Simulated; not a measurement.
# Sm9Co6, r2SCAN: a self-consistent calculation at fixed positions

Program: an electronic-structure code (development build), plane waves with its own PAW datasets. The cell is a known structure type with other elements put in, at an estimated volume. It was generated, and needn't be a real material.

## Input

Lengths are in Å, energies in eV and positions fractional. Keys for the starting density, mixing and convergence are left out.

```yaml
crystal:
  lattice:
    - [4.297442, 2.481127, 5.441487]
    - [-4.297442, 2.481127, 5.441487]
    - [0.0, -4.962254, 5.441487]
  atoms:
    - { symbol: Sm, position: [0.3341, 0.8368, 0.1063] }
    - { symbol: Sm, position: [0.1063, 0.3341, 0.8368] }
    - { symbol: Sm, position: [0.8368, 0.1063, 0.3341] }
    - { symbol: Sm, position: [0.6659, 0.1632, 0.8937] }
    - { symbol: Sm, position: [0.8937, 0.6659, 0.1632] }
    - { symbol: Sm, position: [0.1632, 0.8937, 0.6659] }
    - { symbol: Sm, position: [0.2962, 0.2962, 0.2962] }
    - { symbol: Sm, position: [0.7038, 0.7038, 0.7038] }
    - { symbol: Co, position: [0.6635, 0.4557, 0.0893] }
    - { symbol: Co, position: [0.0893, 0.6635, 0.4557] }
    - { symbol: Co, position: [0.4557, 0.0893, 0.6635] }
    - { symbol: Co, position: [0.3365, 0.5443, 0.9107] }
    - { symbol: Co, position: [0.9107, 0.3365, 0.5443] }
    - { symbol: Co, position: [0.5443, 0.9107, 0.3365] }
    - { symbol: Sm, position: [0.5, 0.5, 0.5] }
kpoints:
  mp_grid: { grid: [3, 3, 3], shift: [0.5, 0.5, 0.5] }
magnetization:
  spin_polarized: false
scf:
  occupations: { method: fermi_dirac }
hamiltonian:
  pseudopotentials: { kind: paw }
  xc: r2scan
basis:
  ecutwfc: 500
```

## Result

- Free energy: -105064.5795 eV per cell, -7004.3053 eV per atom (its zero depends on the PAW datasets)
- Energy extrapolated to zero smearing: -105063.7192 eV per cell
- Valence electrons: 246
- k-points at the start of the run: 14 (the crystal's symmetry wasn't imposed)
- Spin: not polarised

Electrons near each atom are the smooth valence density's integral over a sphere (radii in Å: Sm 1.40, Co 1.39). The spheres may overlap, only waves up to 11 Å⁻¹ are summed, and the values aren't ionic charges.

| Atom | Electrons |
|---|---|
| Sm 1 | 13.74 |
| Sm 2 | 13.74 |
| Sm 3 | 13.74 |
| Sm 4 | 13.74 |
| Sm 5 | 13.74 |
| Sm 6 | 13.74 |
| Sm 7 | 13.79 |
| Sm 8 | 13.79 |
| Co 9 | 16.56 |
| Co 10 | 16.56 |
| Co 11 | 16.56 |
| Co 12 | 16.56 |
| Co 13 | 16.56 |
| Co 14 | 16.56 |
| Sm 15 | 13.84 |

Long-wave Fourier components of the smooth valence density, as its integral over the cell times exp(-iG·r), in electrons:

| h k l | d, Å | Re | Im |
|---|---|---|---|
| 0 1 0 | 6.773 | -19.9 | 0.00 |
| 1 0 0 | 6.773 | -19.9 | 0.00 |
| 0 0 1 | 6.773 | -19.9 | 0.00 |
| 0 1 1 | 5.500 | -2.69 | 0.00 |
| 1 0 1 | 5.500 | -2.70 | 0.00 |
| 1 1 0 | 5.500 | -2.70 | 0.00 |
| 1 1 1 | 5.441 | 17.6 | 0.00 |
| 1 -1 0 | 4.297 | -26.4 | 0.00 |
| 0 1 -1 | 4.297 | -26.4 | 0.00 |
| 1 0 -1 | 4.297 | -26.4 | 0.00 |
| 1 -1 1 | 3.629 | 10.0 | 0.00 |
| 1 -1 -1 | 3.629 | 9.99 | 0.00 |
| 1 1 -1 | 3.629 | 9.99 | 0.00 |
| 1 2 1 | 3.579 | -0.22 | 0.00 |

This state isn't known to be the ground state.
